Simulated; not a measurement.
# CuCoP2O7, a composed functional: a self-consistent calculation at fixed positions

Program: an electronic-structure code (development build), plane waves with its own PAW datasets. The cell is strained, with displaced atoms. It was generated, and needn't be a real material.

## Input

Lengths are in Å, energies in eV and positions fractional. Keys for the starting density, mixing and convergence are left out.

```yaml
crystal:
  lattice:
    - [1.735752, -4.192958, 0.011469]
    - [2.659328, 2.088525, 4.147272]
    - [-2.710711, -2.141497, 4.221468]
  atoms:
    - { symbol: Cu, position: [0.735204, 0.906754, 0.531795] }
    - { symbol: Co, position: [0.728664, 0.289899, 0.910537] }
    - { symbol: P, position: [0.306528, 0.406714, 0.4285] }
    - { symbol: P, position: [0.121011, 0.822307, 0.021451] }
    - { symbol: O, position: [0.013939, 0.258789, 0.598995] }
    - { symbol: O, position: [0.472792, 0.260261, 0.244387] }
    - { symbol: O, position: [0.502601, 0.544029, 0.593951] }
    - { symbol: O, position: [0.227205, 0.519005, 0.160314] }
    - { symbol: O, position: [0.437589, 0.001276, 0.840581] }
    - { symbol: O, position: [0.943884, 0.658014, 0.884603] }
    - { symbol: O, position: [0.955083, 0.969809, 0.138338] }
kpoints:
  mp_grid: { grid: [4, 4, 4], shift: [0.0, 0.5, 0.5] }
magnetization:
  spin_polarized: false
scf:
  occupations: { method: fermi_dirac }
  lower_state_search: "off"
hamiltonian:
  pseudopotentials: { kind: paw }
  xc: { exchange: pbe, correlation: lyp }
basis:
  ecutwfc: 420
```

## Result

- Free energy: -17238.4892 eV per cell, -1567.1354 eV per atom (its zero depends on the PAW datasets)
- Energy extrapolated to zero smearing: -17238.3538 eV per cell
- Valence electrons: 88
- k-points at the start of the run: 32
- Spin: not polarised

Electrons near each atom are the smooth valence density's integral over a sphere (radii in Å: Cu 1.40, Co 1.39, P 1.39, O 0.95). The spheres may overlap, only waves up to 11 Å⁻¹ are summed, and the values aren't ionic charges.

| Atom | Electrons |
|---|---|
| Cu 1 | 18.31 |
| Co 2 | 16.56 |
| P 3 | 9.50 |
| P 4 | 9.68 |
| O 5 | 5.96 |
| O 6 | 5.86 |
| O 7 | 5.82 |
| O 8 | 5.87 |
| O 9 | 5.81 |
| O 10 | 5.95 |
| O 11 | 6.08 |

Long-wave Fourier components of the smooth valence density, as its integral over the cell times exp(-iG·r), in electrons:

| h k l | d, Å | Re | Im |
|---|---|---|---|
| 0 0 1 | 5.219 | 1.02 | 9.77 |
| 0 1 0 | 5.125 | 5.71 | -7.17 |
| 1 0 0 | 4.368 | -1.73 | 20.9 |
| 0 1 1 | 4.184 | -6.98 | -7.78 |
| 1 0 1 | 3.774 | -7.95 | -5.93 |
| 1 -1 0 | 3.736 | 0.14 | 7.74 |
| 0 1 -1 | 3.289 | -8.35 | -11.3 |
| 1 -1 1 | 3.056 | -21.7 | -35.9 |
| 1 0 -1 | 3.042 | 18.7 | -3.52 |
| 1 1 0 | 3.025 | 3.56 | 18.2 |
| 1 1 1 | 3.022 | 27.7 | -5.06 |
| 1 -1 -1 | 3.020 | -23.2 | -14.8 |
| 0 0 2 | 2.610 | 14.4 | -2.13 |
| 0 1 2 | 2.585 | 15.4 | 3.05 |

This state isn't known to be the ground state.
